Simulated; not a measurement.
# Pu2O4, PBE +U: a self-consistent calculation at fixed positions

Program: an electronic-structure code (development build), plane waves with its own PAW datasets. The cell is a known structure type with other elements put in, at an estimated volume. It was generated, and needn't be a real material.

## Input

Lengths are in Å, energies in eV and positions fractional. Keys for the starting density, mixing and convergence are left out.

```yaml
crystal:
  lattice:
    - [2.70273671, 2.70273671, 0.0]
    - [-2.70273671, 2.70273671, 0.0]
    - [0.0, 0.0, 5.40547341]
  atoms:
    - { symbol: Pu, position: [0.0, 0.0, 0.0], spin: 4.0 }
    - { symbol: Pu, position: [0.5, 0.5, 0.5], spin: 4.0 }
    - { symbol: O, position: [0.5, 0.0, 0.25] }
    - { symbol: O, position: [0.0, 0.5, 0.75] }
    - { symbol: O, position: [0.5, 0.0, 0.75] }
    - { symbol: O, position: [0.0, 0.5, 0.25] }
kpoints:
  mp_grid: { grid: [5, 5, 4], shift: [0.0, 0.0, 0.5] }
magnetization:
  spin_polarized: true
scf:
  occupations: { method: fermi_dirac, width: 0.0993 }
hamiltonian:
  pseudopotentials: { kind: paw }
  xc: pbe
  hubbard:
    projectors: all-electron-ortho-atomic
    sites: [{ species: Pu, l: f, u_eff: 3.41 }]
basis:
  ecutwfc: 420
```

## Result

- Free energy: -32419.1168 eV per cell, -5403.1861 eV per atom (its zero depends on the PAW datasets)
- Energy extrapolated to zero smearing: -32419.1166 eV per cell
- Valence electrons: 56
- k-points at the start of the run: 50 (the crystal's symmetry wasn't imposed)
- Spin: collinear
- Total spin moment of the cell: about 8.0 μB

Electrons near each atom are the smooth valence density's integral over a sphere (radii in Å: Pu 1.40, O 0.95). The spheres may overlap, only waves up to 11 Å⁻¹ are summed, and the values aren't ionic charges. The spin moments are the program's own, from other spheres that don't overlap.

| Atom | Electrons | Spin moment, μB |
|---|---|---|
| Pu 1 | 13.21 | 3.70 |
| Pu 2 | 13.21 | 3.70 |
| O 3 | 5.74 | -0.06 |
| O 4 | 5.74 | -0.06 |
| O 5 | 5.74 | -0.06 |
| O 6 | 5.74 | -0.06 |

Long-wave Fourier components of the smooth valence density, as the integral over the cell of the density times exp(-iG·r), in electrons:

| h k l | d, Å | Re | Im |
|---|---|---|---|
| 0 1 1 | 3.121 | 15.5 | 0.00 |
| 0 1 -1 | 3.121 | 15.5 | 0.00 |
| 1 0 1 | 3.121 | 15.5 | 0.00 |
| 1 0 -1 | 3.121 | 15.5 | 0.00 |
| 1 1 0 | 2.703 | -4.26 | 0.00 |
| 1 -1 0 | 2.703 | -4.26 | 0.00 |
| 0 0 2 | 2.703 | -4.25 | 0.00 |
| 0 2 0 | 1.911 | 17.4 | 0.00 |
| 2 0 0 | 1.911 | 17.4 | 0.00 |
| 1 1 2 | 1.911 | 17.4 | 0.00 |
| 1 1 -2 | 1.911 | 17.4 | 0.00 |
| 1 -1 2 | 1.911 | 17.4 | 0.00 |
| 1 -1 -2 | 1.911 | 17.4 | 0.00 |
| 1 2 0 | 1.709 | -0.07 | 0.00 |

This state isn't known to be the ground state. An open f shell has many self-consistent states, and a run often ends in a higher one.
